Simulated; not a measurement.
# GaHGeCa, PBE with spin-orbit coupling: a self-consistent calculation at fixed positions

Program: an electronic-structure code (development build), plane waves with its own PAW datasets. The cell is strained, with displaced atoms. It was generated, and needn't be a real material.

## Input

Lengths are in Å, energies in eV and positions fractional. Keys for the starting density, mixing and convergence are left out.

```yaml
crystal:
  lattice:
    - [2.103252, 3.629821, -0.025679]
    - [-2.086144, 3.619944, -0.030868]
    - [0.005999, -0.037749, 4.917432]
  atoms:
    - { symbol: Ga, position: [0.690141, 0.671897, 0.56027] }
    - { symbol: H, position: [0.68008, 0.681082, 0.928039] }
    - { symbol: Ge, position: [0.328523, 0.34306, 0.399587] }
    - { symbol: Ca, position: [0.019253, 0.992734, 0.998769] }
kpoints:
  mp_grid: { grid: [5, 5, 4], shift: [0.5, 0.0, 0.0] }
magnetization:
  noncollinear: true
  spin_orbit: true
scf:
  occupations: { method: fermi_dirac }
hamiltonian:
  pseudopotentials: { kind: paw_fr }
  xc: pbe
basis:
  ecutwfc: 420
```

## Result

- Free energy: -9912.5993 eV per cell, -2478.1498 eV per atom (its zero depends on the PAW datasets)
- Energy extrapolated to zero smearing: -9912.5981 eV per cell
- Valence electrons: 38
- k-points at the start of the run: 51
- Spin: spinor wavefunctions, with every site's spin moment under 0.01 μB

Electrons near each atom are the smooth valence density's integral over a sphere (radii in Å: Ga 1.40, H 0.66, Ge 1.40, Ca 1.40). The spheres may overlap, only waves up to 11 Å⁻¹ are summed, and the values aren't ionic charges.

| Atom | Electrons |
|---|---|
| Ga 1 | 12.18 |
| H 2 | 0.66 |
| Ge 3 | 13.05 |
| Ca 4 | 8.41 |

Long-wave Fourier components of the smooth valence density, as its integral over the cell times exp(-iG·r), in electrons:

| h k l | d, Å | Re | Im |
|---|---|---|---|
| 0 0 1 | 4.917 | -11.6 | -2.55 |
| 1 0 0 | 3.635 | -2.74 | -0.27 |
| 1 1 0 | 3.624 | -5.67 | 0.79 |
| 0 1 0 | 3.620 | -4.57 | 0.85 |
| 1 1 -1 | 2.939 | 6.35 | -1.71 |
| 1 0 -1 | 2.931 | 20.2 | -2.42 |
| 0 1 -1 | 2.929 | 21.3 | -1.57 |
| 1 0 1 | 2.915 | 3.51 | 0.32 |
| 0 1 1 | 2.901 | 5.41 | 1.37 |
| 1 1 1 | 2.896 | 21.6 | -0.94 |
| 0 0 2 | 2.458 | 13.5 | 3.08 |
| 2 1 0 | 2.097 | 18.6 | -3.19 |
| 1 -1 0 | 2.095 | 18.9 | -0.76 |
| 1 2 0 | 2.089 | 18.7 | -2.44 |

This state isn't known to be the ground state.
